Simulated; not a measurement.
# O6H6Gd2, r2SCAN: a self-consistent calculation at fixed positions

Program: an electronic-structure code (development build), plane waves with its own PAW datasets. The cell is a slab in vacuum. It was generated, and needn't be a real material.

## Input

Lengths are in Å, energies in eV and positions fractional. Keys for the starting density, mixing and convergence are left out.

```yaml
crystal:
  lattice:
    - [3.623327, 0.0, 0.0]
    - [-0.057581, 6.616443, 0.0]
    - [0.0, 0.0, 21.64238377]
  atoms:
    - { symbol: O, position: [0.25979, 0.777355, 0.55732534] }
    - { symbol: O, position: [0.72832, 0.155429, 0.40400355] }
    - { symbol: O, position: [0.222057, 0.795151, 0.42115457] }
    - { symbol: O, position: [0.758553, 0.072621, 0.60161119] }
    - { symbol: O, position: [0.247213, 0.180301, 0.49616715] }
    - { symbol: O, position: [0.740726, 0.523408, 0.47905001] }
    - { symbol: H, position: [0.240774, 0.586319, 0.54334505] }
    - { symbol: H, position: [0.721752, 0.611235, 0.60693449] }
    - { symbol: H, position: [0.23159, 0.930507, 0.39274786] }
    - { symbol: H, position: [0.731007, 0.229524, 0.60725214] }
    - { symbol: H, position: [0.269828, 0.214021, 0.54689924] }
    - { symbol: H, position: [0.745265, 0.413073, 0.51352779] }
    - { symbol: Gd, position: [0.263401, 0.417931, 0.41399761] }
    - { symbol: Gd, position: [0.753586, 0.916516, 0.49124586] }
kpoints:
  mp_grid: { grid: [5, 3, 1], shift: [0.0, 0.0, 0.0] }
magnetization:
  spin_polarized: false
scf:
  occupations: { method: fermi_dirac }
hamiltonian:
  pseudopotentials: { kind: paw }
  xc: r2scan
efield:
  axis: 3
  dipole_correction: true
  amplitude: 0.279
basis:
  ecutwfc: 500
```

## Result

- Free energy: -22183.3136 eV per cell, -1584.5224 eV per atom (its zero depends on the PAW datasets)
- Energy extrapolated to zero smearing: -22183.0668 eV per cell
- Valence electrons: 78
- k-points at the start of the run: 8
- Spin: not polarised

Electrons near each atom are the smooth valence density's integral over a sphere (radii in Å: O 0.95, H 0.66, Gd 1.40). The spheres may overlap, only waves up to 11 Å⁻¹ are summed, and the values aren't ionic charges.

| Atom | Electrons |
|---|---|
| O 1 | 5.47 |
| O 2 | 5.52 |
| O 3 | 5.75 |
| O 4 | 5.58 |
| O 5 | 5.72 |
| O 6 | 5.80 |
| H 7 | 0.55 |
| H 8 | 0.37 |
| H 9 | 0.79 |
| H 10 | 0.88 |
| H 11 | 0.73 |
| H 12 | 0.87 |
| Gd 13 | 15.71 |
| Gd 14 | 15.59 |

Long-wave Fourier components of the smooth valence density, as its integral over the cell times exp(-iG·r), in electrons:

| h k l | d, Å | Re | Im |
|---|---|---|---|
| 0 0 1 | 21.642 | -70.6 | -10.3 |
| 0 0 2 | 10.821 | 51.1 | 17.6 |
| 0 0 3 | 7.214 | -26.7 | -20.0 |
| 0 1 0 | 6.616 | 7.05 | -1.10 |
| 0 1 1 | 6.327 | -10.5 | 6.32 |
| 0 1 -1 | 6.327 | -3.34 | -6.90 |
| 0 1 2 | 5.645 | 12.7 | -7.23 |
| 0 1 -2 | 5.645 | 0.66 | 14.6 |
| 0 0 4 | 5.411 | 5.36 | 17.2 |
| 0 1 3 | 4.876 | -13.4 | 4.27 |
| 0 1 -3 | 4.876 | -0.06 | -18.9 |
| 0 0 5 | 4.329 | 7.05 | -11.0 |
| 0 1 4 | 4.189 | 12.9 | 0.55 |
| 0 1 -4 | 4.189 | 1.83 | 17.9 |

This state isn't known to be the ground state.
